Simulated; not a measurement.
# SiTmRh3, a composed functional: a self-consistent calculation at fixed positions

Program: an electronic-structure code (development build), plane waves with its own PAW datasets. The cell is a known structure type with other elements put in, then strained and with its atoms displaced. It was generated, and needn't be a real material.

## Input

Lengths are in Å, energies in eV and positions fractional. Keys for the starting density, mixing and convergence are left out.

```yaml
crystal:
  lattice:
    - [4.395791, -0.157713, 0.192847]
    - [-0.157713, 4.463822, 0.068428]
    - [0.192847, 0.068428, 4.273536]
  atoms:
    - { symbol: Si, position: [0.503522, 0.501089, 0.496872] }
    - { symbol: Tm, position: [0.014858, 0.997608, 0.995922] }
    - { symbol: Rh, position: [0.993679, 0.503569, 0.493478] }
    - { symbol: Rh, position: [0.500384, 0.999597, 0.494809] }
    - { symbol: Rh, position: [0.504573, 0.494649, 0.000697] }
kpoints:
  mp_grid: { grid: [4, 4, 4], shift: [0.0, 0.0, 0.5] }
magnetization:
  spin_polarized: false
scf:
  occupations: { method: fermi_dirac }
  lower_state_search: "off"
hamiltonian:
  pseudopotentials: { kind: paw }
  xc: { exchange: { slater: 0.69, b88: 0.31 }, correlation: vwn5 }
basis:
  ecutwfc: 420
```

## Result

- Free energy: -32429.4798 eV per cell, -6485.8960 eV per atom (its zero depends on the PAW datasets)
- Energy extrapolated to zero smearing: -32429.2146 eV per cell
- Valence electrons: 78
- k-points at the start of the run: 32
- Spin: not polarised

Electrons near each atom are the smooth valence density's integral over a sphere (radii in Å: Si 1.40, Tm 1.40, Rh 1.40). The spheres may overlap, only waves up to 11 Å⁻¹ are summed, and the values aren't ionic charges.

| Atom | Electrons |
|---|---|
| Si 1 | 5.31 |
| Tm 2 | 20.87 |
| Rh 3 | 16.53 |
| Rh 4 | 16.47 |
| Rh 5 | 16.62 |

Long-wave Fourier components of the smooth valence density, as its integral over the cell times exp(-iG·r), in electrons:

| h k l | d, Å | Re | Im |
|---|---|---|---|
| 0 1 0 | 4.453 | 2.92 | 0.18 |
| 1 0 0 | 4.374 | 2.86 | -0.73 |
| 0 0 1 | 4.259 | 3.03 | -0.62 |
| 1 -1 0 | 3.241 | 6.24 | -3.18 |
| 1 0 1 | 3.200 | 6.30 | -1.32 |
| 0 1 1 | 3.135 | 6.22 | 0.17 |
| 0 1 -1 | 3.024 | 6.10 | -0.98 |
| 1 1 0 | 3.012 | 6.04 | -1.42 |
| 1 0 -1 | 2.922 | 5.87 | -2.00 |
| 1 -1 1 | 2.632 | 42.1 | -0.59 |
| 1 1 1 | 2.566 | 41.3 | 0.11 |
| 1 -1 -1 | 2.530 | 40.6 | -2.51 |
| 1 1 -1 | 2.364 | 38.1 | -1.73 |
| 0 2 0 | 2.227 | 36.4 | 0.59 |

This state isn't known to be the ground state.
